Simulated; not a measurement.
# FeF, a composed functional: a self-consistent calculation at fixed positions

Program: an electronic-structure code (development build), plane waves with its own PAW datasets. The cell is a known structure type with other elements put in, at an estimated volume. It was generated, and needn't be a real material.

## Input

Lengths are in Å, energies in eV and positions fractional. Keys for the starting density, mixing and convergence are left out.

```yaml
crystal:
  lattice:
    - [0.0, 2.095727, 2.095727]
    - [2.095727, 0.0, 2.095727]
    - [2.095727, 2.095727, 0.0]
  atoms:
    - { symbol: Fe, position: [0.0, 0.0, 0.0], spin: 4.0 }
    - { symbol: F, position: [0.25, 0.25, 0.25] }
kpoints:
  mp_grid: { grid: [5, 5, 5], shift: [0, 0, 0] }
magnetization:
  spin_polarized: true
scf:
  occupations: { method: methfessel_paxton, width: 0.0443 }
hamiltonian:
  pseudopotentials: { kind: paw }
  xc: { preset: r2scan0, exx: 0.296 }
basis:
  ecutwfc: 500
```

## Result

The hybrid ran on the mesh above. Its free energy and density were then corrected to a 7×7×7 mesh, by adding the change that an r2SCAN run showed between the two meshes.

- Free energy: -5290.2881 eV per cell, -2645.1441 eV per atom (its zero depends on the PAW datasets)
- Valence electrons: 23
- Spin: collinear
- Total spin moment of the cell: about 3.1 μB

Electrons near each atom are the smooth valence density's integral over a sphere (radii in Å: Fe 1.40, F 0.96). The spheres may overlap, only waves up to 11 Å⁻¹ are summed, and the values aren't ionic charges. The spin moments are the program's own, from other spheres that don't overlap.

| Atom | Electrons | Spin moment, μB |
|---|---|---|
| Fe 1 | 17.08 | 3.02 |
| F 2 | 7.08 | 0.08 |

Long-wave Fourier components of the smooth valence density, as its integral over the cell times exp(-iG·r), in electrons:

| h k l | d, Å | Re | Im |
|---|---|---|---|
| 0 0 1 | 2.420 | 10.0 | -4.68 |
| 0 1 0 | 2.420 | 10.0 | -4.68 |
| 1 0 0 | 2.420 | 10.0 | -4.68 |
| 1 1 1 | 2.420 | 10.0 | 4.68 |
| 0 1 1 | 2.096 | 4.56 | 0.00 |
| 1 0 1 | 2.096 | 4.75 | 0.00 |
| 1 1 0 | 2.096 | 4.56 | 0.00 |
| 1 2 1 | 1.482 | 8.48 | 0.00 |
| 2 1 1 | 1.482 | 8.71 | 0.00 |
| 0 1 -1 | 1.482 | 8.71 | 0.00 |
| 1 0 -1 | 1.482 | 8.48 | 0.00 |
| 1 1 2 | 1.482 | 8.71 | 0.00 |
| 1 -1 0 | 1.482 | 8.71 | 0.00 |
| 0 1 2 | 1.264 | 4.44 | 1.93 |

A later search on this cell and these settings reached a state 14 meV per atom lower, so the state above isn't the ground state. A hybrid can settle in a wrong state on a partly filled d or f shell, so these values are doubtful.
